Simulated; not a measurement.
# Si2Cu2Ce2, a composed functional: a self-consistent calculation at fixed positions

Program: an electronic-structure code (development build), plane waves with its own PAW datasets. The cell is a known structure type with other elements put in, at an estimated volume. It was generated, and needn't be a real material.

## Input

Lengths are in Å, energies in eV and positions fractional. Keys for the starting density, mixing and convergence are left out.

```yaml
crystal:
  lattice:
    - [4.29129336, 0.0, 0.0]
    - [-2.14564668, 3.71636975, 0.0]
    - [0.0, 0.0, 8.03779037]
  atoms:
    - { symbol: Si, position: [0.3333, 0.6667, 0.75] }
    - { symbol: Si, position: [0.6666, 0.3333, 0.25] }
    - { symbol: Cu, position: [0.3333, 0.6667, 0.25], spin: 1.0 }
    - { symbol: Cu, position: [0.6666, 0.3333, 0.75], spin: 1.0 }
    - { symbol: Ce, position: [0.0, 0.0, 0.0], spin: 1.0 }
    - { symbol: Ce, position: [0.0, 0.0, 0.5], spin: 1.0 }
kpoints:
  mp_grid: { grid: [5, 5, 3], shift: [0, 0, 0] }
magnetization:
  spin_polarized: true
scf:
  occupations: { method: fermi_dirac }
hamiltonian:
  pseudopotentials: { kind: paw }
  xc:
    exchange: pbe
    correlation: pbe
    exx: { coeff: 0.287, omega: 0.32 }
basis:
  ecutwfc: 420
```

## Result

- Free energy: -27684.0255 eV per cell, -4614.0042 eV per atom (its zero depends on the PAW datasets)
- Energy extrapolated to zero smearing: -27684.0054 eV per cell
- Valence electrons: 70
- k-points at the start of the run: 18
- Spin: collinear
- Total spin moment of the cell: about 2.1 μB

Electrons near each atom are the smooth valence density's integral over a sphere (radii in Å: Si 1.40, Cu 1.40, Ce 1.40). The spheres may overlap, only waves up to 11 Å⁻¹ are summed, and the values aren't ionic charges. The spin moments are the program's own, from other spheres that don't overlap.

| Atom | Electrons | Spin moment, μB |
|---|---|---|
| Si 1 | 3.36 | -0.01 |
| Si 2 | 3.36 | -0.01 |
| Cu 3 | 18.62 | 0.00 |
| Cu 4 | 18.62 | 0.00 |
| Ce 5 | 9.26 | 1.01 |
| Ce 6 | 9.26 | 1.01 |

Long-wave Fourier components of the smooth valence density, as its integral over the cell times exp(-iG·r), in electrons:

| h k l | d, Å | Re | Im |
|---|---|---|---|
| 0 0 2 | 4.019 | -23.2 | 0.00 |
| 0 1 0 | 3.716 | -5.39 | 0.00 |
| 1 0 0 | 3.716 | -5.40 | -0.01 |
| 1 -1 0 | 3.716 | -5.40 | -0.01 |
| 0 1 1 | 3.373 | 24.0 | 0.00 |
| 0 1 -1 | 3.373 | -24.0 | 0.00 |
| 1 0 1 | 3.373 | -24.0 | -0.01 |
| 1 0 -1 | 3.373 | 24.0 | 0.01 |
| 1 -1 1 | 3.373 | 24.0 | 0.01 |
| 1 -1 -1 | 3.373 | -24.0 | -0.01 |
| 0 1 2 | 2.729 | 22.4 | 0.00 |
| 0 1 -2 | 2.729 | 22.4 | 0.00 |
| 1 0 2 | 2.729 | 22.4 | 0.00 |
| 1 0 -2 | 2.729 | 22.4 | 0.00 |

This state isn't known to be the ground state. An open f shell has many self-consistent states, and a run often ends in a higher one.
